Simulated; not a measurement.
# Sr3Sb4Li4N, a composed functional: a self-consistent calculation at fixed positions

Program: an electronic-structure code (development build), plane waves with its own PAW datasets. The cell is a crystal's, with a point defect. It was generated, and needn't be a real material.

## Input

Lengths are in Å, energies in eV and positions fractional. Keys for the starting density, mixing and convergence are left out.

```yaml
crystal:
  lattice:
    - [0.038978, 4.956249, 0.206915]
    - [0.126188, 0.318004, 7.865812]
    - [8.400494, 2.382381, -3.696194]
  atoms:
    - { symbol: Sr, position: [0.519311, 0.009339, 0.995991] }
    - { symbol: Sb, position: [0.987295, 0.305436, 0.99658] }
    - { symbol: Sb, position: [0.009421, 0.684082, 0.995604] }
    - { symbol: Sb, position: [0.294584, 0.21477, 0.43463] }
    - { symbol: Sb, position: [0.707212, 0.788173, 0.582906] }
    - { symbol: Sr, position: [0.368583, 0.624926, 0.255622] }
    - { symbol: Sr, position: [0.630357, 0.372663, 0.738107] }
    - { symbol: Li, position: [0.799877, 0.371565, 0.362533] }
    - { symbol: Li, position: [0.179637, 0.020304, 0.647901] }
    - { symbol: Li, position: [0.798381, 0.001418, 0.370342] }
    - { symbol: Li, position: [0.163909, 0.624969, 0.642157] }
    - { symbol: "N", position: [0.102993, 0.89484, 0.830106] }
kpoints:
  mp_grid: { grid: [4, 3, 2], shift: [0.0, 0.5, 0.5] }
magnetization:
  spin_polarized: false
scf:
  occupations: { method: gaussian, width: 0.0238 }
  lower_state_search: "off"
hamiltonian:
  pseudopotentials: { kind: paw }
  xc:
    exchange: { pbe: { weight: 1.0, kappa: 0.718, mu: 0.2573 } }
    correlation: lyp
basis:
  ecutwfc: 420
```

## Result

- Free energy: -37944.4806 eV per cell, -3162.0401 eV per atom (its zero depends on the PAW datasets)
- Energy extrapolated to zero smearing: -37944.4785 eV per cell
- Valence electrons: 107
- k-points at the start of the run: 12
- Spin: not polarised

Electrons near each atom are the smooth valence density's integral over a sphere (radii in Å: Sr 1.40, Sb 1.40, Li 1.40, N 1.02). The spheres may overlap, only waves up to 11 Å⁻¹ are summed, and the values aren't ionic charges.

| Atom | Electrons |
|---|---|
| Sr 1 | 8.00 |
| Sb 2 | 13.14 |
| Sb 3 | 13.11 |
| Sb 4 | 13.19 |
| Sb 5 | 13.11 |
| Sr 6 | 7.97 |
| Sr 7 | 7.98 |
| Li 8 | 2.53 |
| Li 9 | 2.63 |
| Li 10 | 2.56 |
| Li 11 | 2.72 |
| N 12 | 4.43 |

Long-wave Fourier components of the smooth valence density, as its integral over the cell times exp(-iG·r), in electrons:

| h k l | d, Å | Re | Im |
|---|---|---|---|
| 0 0 1 | 8.440 | 6.06 | 6.78 |
| 0 1 0 | 7.198 | -1.85 | 1.53 |
| 0 1 -1 | 7.030 | -0.48 | -2.07 |
| 1 0 1 | 4.761 | 11.1 | 3.66 |
| 1 0 0 | 4.727 | 8.16 | -1.30 |
| 0 1 1 | 4.640 | -10.9 | 5.19 |
| 0 1 -2 | 4.506 | -9.35 | -6.94 |
| 1 1 0 | 4.345 | -16.3 | 1.59 |
| 0 0 2 | 4.220 | 26.0 | 3.17 |
| 1 -1 1 | 4.036 | -18.1 | 0.87 |
| 0 2 -1 | 3.921 | 21.6 | 0.41 |
| 1 1 1 | 3.910 | 7.11 | 2.14 |
| 1 1 -1 | 3.819 | 5.65 | -1.69 |
| 1 0 2 | 3.739 | 28.7 | 4.31 |

This state isn't known to be the ground state.
